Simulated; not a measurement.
# YP6, PBEsol: a self-consistent calculation at fixed positions

Program: an electronic-structure code (development build), plane waves with its own PAW datasets. The cell is a known structure type with other elements put in, then strained and with its atoms displaced. It was generated, and needn't be a real material.

## Input

Lengths are in Å, energies in eV and positions fractional. Keys for the starting density, mixing and convergence are left out.

```yaml
crystal:
  lattice:
    - [4.90633, -0.029047, 0.160311]
    - [-0.029047, 5.275844, 0.085443]
    - [0.160311, 0.085443, 5.13556]
  atoms:
    - { symbol: "Y", position: [0.996553, 0.981833, 0.977432] }
    - { symbol: P, position: [0.466043, 0.518128, 0.207549] }
    - { symbol: P, position: [0.470223, 0.496335, 0.788955] }
    - { symbol: P, position: [0.223905, 0.4801, 0.486701] }
    - { symbol: P, position: [0.802871, 0.487216, 0.482881] }
    - { symbol: P, position: [0.485349, 0.225256, 0.486099] }
    - { symbol: P, position: [0.516686, 0.785804, 0.473476] }
kpoints:
  mp_grid: { grid: [4, 4, 4], shift: [0.5, 0.0, 0.5] }
magnetization:
  spin_polarized: false
scf:
  occupations: { method: fermi_dirac }
  lower_state_search: "off"
hamiltonian:
  pseudopotentials: { kind: paw }
  xc: pbesol
basis:
  ecutwfc: 420
```

## Result

- Free energy: -8222.9803 eV per cell, -1174.7115 eV per atom (its zero depends on the PAW datasets)
- Energy extrapolated to zero smearing: -8222.8833 eV per cell
- Valence electrons: 41
- k-points at the start of the run: 32
- Spin: not polarised

Electrons near each atom are the smooth valence density's integral over a sphere (radii in Å: Y 1.40, P 1.39). The spheres may overlap, only waves up to 11 Å⁻¹ are summed, and the values aren't ionic charges.

| Atom | Electrons |
|---|---|
| Y 1 | 8.57 |
| P 2 | 6.24 |
| P 3 | 5.66 |
| P 4 | 6.72 |
| P 5 | 5.67 |
| P 6 | 6.01 |
| P 7 | 5.61 |

Long-wave Fourier components of the smooth valence density, as its integral over the cell times exp(-iG·r), in electrons:

| h k l | d, Å | Re | Im |
|---|---|---|---|
| 0 1 0 | 5.273 | -4.90 | 0.46 |
| 0 0 1 | 5.125 | -4.29 | -0.44 |
| 1 0 0 | 4.899 | -4.08 | -1.34 |
| 0 1 1 | 3.738 | 9.48 | 2.64 |
| 1 0 1 | 3.660 | 8.64 | 1.36 |
| 0 1 -1 | 3.616 | 8.35 | 0.14 |
| 1 -1 0 | 3.612 | 9.40 | 0.85 |
| 1 1 0 | 3.566 | 8.10 | 1.66 |
| 1 0 -1 | 3.433 | 8.10 | -1.30 |
| 1 1 1 | 3.027 | 7.36 | 1.62 |
| 1 -1 1 | 2.987 | 7.23 | 0.47 |
| 1 -1 -1 | 2.919 | 6.04 | -1.25 |
| 1 1 -1 | 2.837 | 7.34 | -0.17 |
| 0 2 0 | 2.637 | 7.06 | 1.52 |

This state isn't known to be the ground state.
